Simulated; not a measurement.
# BaRhGe3, r2SCAN: a self-consistent calculation at fixed positions

Program: an electronic-structure code (development build), plane waves with its own PAW datasets. The cell is a known structure type with other elements put in, at an estimated volume. It was generated, and needn't be a real material.

## Input

Lengths are in Å, energies in eV and positions fractional. Keys for the starting density, mixing and convergence are left out.

```yaml
crystal:
  lattice:
    - [0.0, 4.54810939, 0.0]
    - [4.54810939, 0.0, 0.0]
    - [2.2740547, 2.2740547, -5.09968101]
  atoms:
    - { symbol: Ba, position: [0.0, 0.0, 0.0] }
    - { symbol: Rh, position: [0.6479, 0.6479, 0.7042] }
    - { symbol: Ge, position: [0.4004, 0.4004, 0.1992] }
    - { symbol: Ge, position: [0.7537, 0.2537, 0.4926] }
    - { symbol: Ge, position: [0.2537, 0.7537, 0.4926] }
kpoints:
  mp_grid: { grid: [4, 4, 4], shift: [0.0, 0.0, 0.5] }
magnetization:
  spin_polarized: false
scf:
  occupations: { method: methfessel_paxton, width: 0.1718 }
  lower_state_search: "off"
hamiltonian:
  pseudopotentials: { kind: paw }
  xc: r2scan
basis:
  ecutwfc: 500
```

## Result

- Free energy: -25291.4536 eV per cell, -5058.2907 eV per atom (its zero depends on the PAW datasets)
- Energy extrapolated to zero smearing: -25291.4525 eV per cell
- Valence electrons: 69
- k-points at the start of the run: 11
- Spin: not polarised

Electrons near each atom are the smooth valence density's integral over a sphere (radii in Å: Ba 1.40, Rh 1.40, Ge 1.40). The spheres may overlap, only waves up to 11 Å⁻¹ are summed, and the values aren't ionic charges.

| Atom | Electrons |
|---|---|
| Ba 1 | 7.34 |
| Rh 2 | 16.43 |
| Ge 3 | 13.02 |
| Ge 4 | 13.01 |
| Ge 5 | 13.01 |

Long-wave Fourier components of the smooth valence density, as its integral over the cell times exp(-iG·r), in electrons:

| h k l | d, Å | Re | Im |
|---|---|---|---|
| 0 0 1 | 5.100 | -17.8 | 1.26 |
| 0 1 0 | 4.154 | -11.7 | 4.06 |
| 1 0 0 | 4.154 | -11.7 | 4.06 |
| 0 1 1 | 4.154 | -11.7 | -4.06 |
| 1 0 1 | 4.154 | -11.7 | -4.06 |
| 1 -1 0 | 3.216 | 5.09 | 0.00 |
| 1 1 1 | 3.216 | 5.09 | 0.00 |
| 0 1 2 | 2.723 | 14.8 | 5.33 |
| 0 1 -1 | 2.723 | 14.8 | -5.33 |
| 1 0 2 | 2.723 | 14.8 | 5.33 |
| 1 0 -1 | 2.723 | 14.8 | -5.33 |
| 1 1 0 | 2.720 | 21.0 | -1.59 |
| 1 1 2 | 2.720 | 21.0 | 1.59 |
| 1 -1 1 | 2.720 | 21.0 | 1.59 |

This state isn't known to be the ground state.
